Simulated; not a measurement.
# Re4Co4B4, BLYP: a self-consistent calculation at fixed positions

Program: an electronic-structure code (development build), plane waves with its own PAW datasets. The cell is strained, with displaced atoms. It was generated, and needn't be a real material.

## Input

Lengths are in Å, energies in eV and positions fractional. Keys for the starting density, mixing and convergence are left out.

```yaml
crystal:
  lattice:
    - [5.48345, 0.049984, 0.011441]
    - [0.028506, 3.135139, 0.04321]
    - [0.013276, 0.087922, 6.52877]
  atoms:
    - { symbol: Re, position: [0.016785, 0.235733, 0.178909] }
    - { symbol: Re, position: [0.474355, 0.748949, 0.678944] }
    - { symbol: Re, position: [0.527659, 0.269934, 0.320215] }
    - { symbol: Re, position: [0.984298, 0.739569, 0.819341] }
    - { symbol: Co, position: [0.143256, 0.242379, 0.570042] }
    - { symbol: Co, position: [0.357796, 0.752703, 0.065068] }
    - { symbol: Co, position: [0.643341, 0.247901, 0.938754] }
    - { symbol: Co, position: [0.857831, 0.762414, 0.4404] }
    - { symbol: B, position: [0.766522, 0.248569, 0.62258] }
    - { symbol: B, position: [0.734491, 0.760658, 0.125053] }
    - { symbol: B, position: [0.274347, 0.264124, 0.868524] }
    - { symbol: B, position: [0.233277, 0.753003, 0.376878] }
kpoints:
  mp_grid: { grid: [4, 6, 3], shift: [0.5, 0.5, 0.0] }
magnetization:
  spin_polarized: false
scf:
  occupations: { method: fermi_dirac }
  lower_state_search: "off"
hamiltonian:
  pseudopotentials: { kind: paw }
  xc: blyp
basis:
  ecutwfc: 420
```

## Result

- Free energy: -64732.0464 eV per cell, -5394.3372 eV per atom (its zero depends on the PAW datasets)
- Energy extrapolated to zero smearing: -64731.9003 eV per cell
- Valence electrons: 140
- k-points at the start of the run: 36
- Spin: not polarised

Electrons near each atom are the smooth valence density's integral over a sphere (radii in Å: Re 1.40, Co 1.39, B 1.15). The spheres may overlap, only waves up to 11 Å⁻¹ are summed, and the values aren't ionic charges.

| Atom | Electrons |
|---|---|
| Re 1 | 14.15 |
| Re 2 | 14.20 |
| Re 3 | 14.17 |
| Re 4 | 14.17 |
| Co 5 | 18.13 |
| Co 6 | 18.02 |
| Co 7 | 18.06 |
| Co 8 | 18.10 |
| B 9 | 3.40 |
| B 10 | 3.46 |
| B 11 | 3.46 |
| B 12 | 3.36 |

Long-wave Fourier components of the smooth valence density, as its integral over the cell times exp(-iG·r), in electrons:

| h k l | d, Å | Re | Im |
|---|---|---|---|
| 0 0 1 | 6.527 | -0.04 | 0.70 |
| 1 0 0 | 5.483 | 0.13 | 0.09 |
| 1 0 1 | 4.206 | -13.9 | 0.62 |
| 1 0 -1 | 4.190 | -17.1 | -0.82 |
| 0 0 2 | 3.264 | 13.9 | -1.84 |
| 0 1 0 | 3.134 | 1.10 | 0.06 |
| 0 1 1 | 2.856 | -5.69 | -1.07 |
| 1 0 2 | 2.809 | -26.0 | 0.87 |
| 1 0 -2 | 2.800 | 25.2 | 1.77 |
| 0 1 -1 | 2.796 | 4.14 | 0.04 |
| 1 1 0 | 2.742 | 2.93 | 0.16 |
| 2 0 0 | 2.741 | 13.1 | -0.06 |
| 1 -1 0 | 2.700 | 0.86 | 0.17 |
| 1 1 1 | 2.552 | 27.3 | -2.86 |

This state isn't known to be the ground state.
